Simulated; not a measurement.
# NiN2C2S3, PBE: a self-consistent calculation at fixed positions

Program: an electronic-structure code (development build), plane waves with its own PAW datasets. The cell is a crystal's, with a point defect. It was generated, and needn't be a real material.

## Input

Lengths are in Å, energies in eV and positions fractional. Keys for the starting density, mixing and convergence are left out.

```yaml
crystal:
  lattice:
    - [-0.035473, 3.785814, -0.006781]
    - [5.769618, -1.944402, 0.099378]
    - [1.922536, -0.007162, -5.985894]
  atoms:
    - { symbol: Ni, position: [0.988631, 0.992782, 0.994644] }
    - { symbol: "N", position: [0.857447, 0.738833, 0.823356] }
    - { symbol: "N", position: [0.126747, 0.274188, 0.160679] }
    - { symbol: C, position: [0.769874, 0.536881, 0.785461] }
    - { symbol: C, position: [0.255087, 0.474117, 0.208437] }
    - { symbol: S, position: [0.631395, 0.255548, 0.732015] }
    - { symbol: S, position: [0.402058, 0.76023, 0.244949] }
    - { symbol: S, position: [0.739969, 0.995734, 0.480874] }
kpoints:
  mp_grid: { grid: [5, 3, 3], shift: [0.0, 0.0, 0.0] }
magnetization:
  spin_polarized: false
scf:
  occupations: { method: fermi_dirac }
  lower_state_search: "off"
hamiltonian:
  pseudopotentials: { kind: paw }
  xc: pbe
basis:
  ecutwfc: 420
```

## Result

- Free energy: -9809.1168 eV per cell, -1226.1396 eV per atom (its zero depends on the PAW datasets)
- Energy extrapolated to zero smearing: -9809.0003 eV per cell
- Valence electrons: 54
- k-points at the start of the run: 23
- Spin: not polarised

Electrons near each atom are the smooth valence density's integral over a sphere (radii in Å: Ni 1.38, N 1.02, C 1.06, S 1.32). The spheres may overlap, only waves up to 11 Å⁻¹ are summed, and the values aren't ionic charges.

| Atom | Electrons |
|---|---|
| Ni 1 | 17.31 |
| N 2 | 5.10 |
| N 3 | 5.03 |
| C 4 | 4.41 |
| C 5 | 4.38 |
| S 6 | 5.42 |
| S 7 | 5.50 |
| S 8 | 5.00 |

Long-wave Fourier components of the smooth valence density, as its integral over the cell times exp(-iG·r), in electrons:

| h k l | d, Å | Re | Im |
|---|---|---|---|
| 0 0 1 | 6.017 | 17.4 | 0.23 |
| 0 1 0 | 5.505 | 13.7 | 1.10 |
| 0 1 1 | 4.816 | 9.57 | 0.79 |
| 1 -1 0 | 3.600 | 15.9 | 4.20 |
| 0 1 -1 | 3.578 | 10.5 | 0.77 |
| 1 0 0 | 3.559 | 14.6 | 4.96 |
| 1 -1 -1 | 3.223 | 3.17 | -2.13 |
| 1 0 1 | 3.202 | 4.07 | -1.03 |
| 0 1 2 | 3.036 | 13.8 | 1.92 |
| 0 0 2 | 3.009 | 3.80 | 0.32 |
| 1 -1 1 | 2.972 | 28.2 | -0.67 |
| 1 0 -1 | 2.942 | 27.1 | -2.86 |
| 0 2 1 | 2.833 | 11.7 | 1.11 |
| 0 2 0 | 2.752 | 8.40 | 2.01 |

This state isn't known to be the ground state.
